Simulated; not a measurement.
# PrHg, PBE: a self-consistent calculation at fixed positions

Program: an electronic-structure code (development build), plane waves with its own PAW datasets. The cell is strained, with displaced atoms. It was generated, and needn't be a real material.

## Input

Lengths are in Å, energies in eV and positions fractional. Keys for the starting density, mixing and convergence are left out.

```yaml
crystal:
  lattice:
    - [3.933205, -0.00377, -0.005853]
    - [-0.00377, 3.914048, -0.019799]
    - [-0.005853, -0.019799, 3.931625]
  atoms:
    - { symbol: Pr, position: [0.588824, 0.514477, 0.481232] }
    - { symbol: Hg, position: [0.05837, 0.997071, 0.028866] }
kpoints:
  mp_grid: { grid: [5, 5, 5], shift: [0.5, 0.0, 0.5] }
magnetization:
  spin_polarized: false
scf:
  occupations: { method: fermi_dirac }
  lower_state_search: "off"
hamiltonian:
  pseudopotentials: { kind: paw }
  xc: pbe
basis:
  ecutwfc: 420
```

## Result

- Free energy: -20748.2082 eV per cell, -10374.1041 eV per atom (its zero depends on the PAW datasets)
- Energy extrapolated to zero smearing: -20747.9390 eV per cell
- Valence electrons: 33
- k-points at the start of the run: 63
- Spin: not polarised

Electrons near each atom are the smooth valence density's integral over a sphere (radii in Å: Pr 1.40, Hg 1.40). The spheres may overlap, only waves up to 11 Å⁻¹ are summed, and the values aren't ionic charges.

| Atom | Electrons |
|---|---|
| Pr 1 | 10.36 |
| Hg 2 | 18.62 |

Long-wave Fourier components of the smooth valence density, as its integral over the cell times exp(-iG·r), in electrons:

| h k l | d, Å | Re | Im |
|---|---|---|---|
| 1 0 0 | 3.933 | 7.60 | -1.35 |
| 0 0 1 | 3.932 | 7.25 | -3.63 |
| 0 1 0 | 3.914 | 7.47 | 0.97 |
| 0 1 -1 | 2.788 | 16.4 | 1.28 |
| 1 0 -1 | 2.785 | 15.4 | -5.28 |
| 1 -1 0 | 2.777 | 15.2 | -6.62 |
| 1 0 1 | 2.776 | 14.4 | -8.18 |
| 1 1 0 | 2.772 | 14.9 | -6.97 |
| 0 1 1 | 2.760 | 16.3 | -1.74 |
| 1 1 -1 | 2.275 | 6.56 | 0.94 |
| 1 -1 1 | 2.274 | 4.47 | -3.75 |
| 1 -1 -1 | 2.263 | 6.07 | 0.09 |
| 1 1 1 | 2.256 | 4.89 | -2.86 |
| 2 0 0 | 1.967 | 6.61 | -7.14 |

This state isn't known to be the ground state.
